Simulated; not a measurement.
# Hg10Sr5, r2SCAN: a self-consistent calculation at fixed positions

Program: an electronic-structure code (development build), plane waves with its own PAW datasets. The cell is a slab in vacuum. It was generated, and needn't be a real material.

## Input

Lengths are in Å, energies in eV and positions fractional. Keys for the starting density, mixing and convergence are left out.

```yaml
crystal:
  lattice:
    - [4.668262, 0.0, 0.0]
    - [0.144858, -3.869114, 0.0]
    - [0.0, 0.0, 36.75739172]
  atoms:
    - { symbol: Hg, position: [0.132654, 0.50323, 0.2713262] }
    - { symbol: Hg, position: [0.665521, 0.485756, 0.38986436] }
    - { symbol: Hg, position: [0.274169, 0.488959, 0.49399707] }
    - { symbol: Hg, position: [0.77897, 0.329195, 0.60777858] }
    - { symbol: Hg, position: [0.370439, 0.342621, 0.722095] }
    - { symbol: Hg, position: [0.565947, 0.563051, 0.23124601] }
    - { symbol: Hg, position: [0.173046, 0.489104, 0.34067736] }
    - { symbol: Hg, position: [0.691174, 0.545588, 0.47079441] }
    - { symbol: Hg, position: [0.322139, 0.477238, 0.58162488] }
    - { symbol: Hg, position: [0.943398, 0.457099, 0.684015] }
    - { symbol: Sr, position: [0.565565, 0.955674, 0.31484035] }
    - { symbol: Sr, position: [0.216084, 0.964408, 0.41568247] }
    - { symbol: Sr, position: [0.748993, 0.87292, 0.53715672] }
    - { symbol: Sr, position: [0.33357, 0.879351, 0.65378923] }
    - { symbol: Sr, position: [0.949784, 0.831612, 0.768754] }
kpoints:
  mp_grid: { grid: [4, 5, 1], shift: [0.5, 0.5, 0.0] }
magnetization:
  spin_polarized: false
scf:
  occupations: { method: gaussian, width: 0.1683 }
  lower_state_search: "off"
hamiltonian:
  pseudopotentials: { kind: paw }
  xc: r2scan
efield:
  axis: 3
  dipole_correction: true
basis:
  ecutwfc: 500
```

## Result

- Free energy: -156051.7964 eV per cell, -10403.4531 eV per atom (its zero depends on the PAW datasets)
- Energy extrapolated to zero smearing: -156051.7310 eV per cell
- Valence electrons: 250
- k-points at the start of the run: 10
- Spin: not polarised

Electrons near each atom are the smooth valence density's integral over a sphere (radii in Å: Hg 1.40, Sr 1.40). The spheres may overlap, only waves up to 11 Å⁻¹ are summed, and the values aren't ionic charges.

| Atom | Electrons |
|---|---|
| Hg 1 | 18.80 |
| Hg 2 | 18.74 |
| Hg 3 | 19.16 |
| Hg 4 | 18.88 |
| Hg 5 | 18.80 |
| Hg 6 | 18.61 |
| Hg 7 | 18.88 |
| Hg 8 | 19.21 |
| Hg 9 | 18.88 |
| Hg 10 | 18.87 |
| Sr 11 | 8.14 |
| Sr 12 | 8.08 |
| Sr 13 | 8.14 |
| Sr 14 | 8.17 |
| Sr 15 | 7.97 |

Long-wave Fourier components of the smooth valence density, as its integral over the cell times exp(-iG·r), in electrons:

| h k l | d, Å | Re | Im |
|---|---|---|---|
| 0 0 1 | 36.757 | -137 | -7.10 |
| 0 0 2 | 18.379 | -28.2 | -6.67 |
| 0 0 3 | 12.252 | 37.5 | 11.1 |
| 0 0 4 | 9.189 | 24.2 | 6.79 |
| 0 0 5 | 7.351 | -15.0 | -9.54 |
| 0 0 6 | 6.126 | -15.5 | -6.37 |
| 0 0 7 | 5.251 | -3.25 | -4.56 |
| 1 0 0 | 4.665 | -14.9 | -12.6 |
| 1 0 1 | 4.628 | 8.42 | 15.7 |
| 1 0 -1 | 4.628 | 13.3 | -11.4 |
| 0 0 8 | 4.595 | 24.9 | 39.6 |
| 1 0 2 | 4.522 | -7.57 | 16.0 |
| 1 0 -2 | 4.522 | -15.3 | 16.2 |
| 1 0 3 | 4.360 | 23.7 | -17.2 |

This state isn't known to be the ground state.
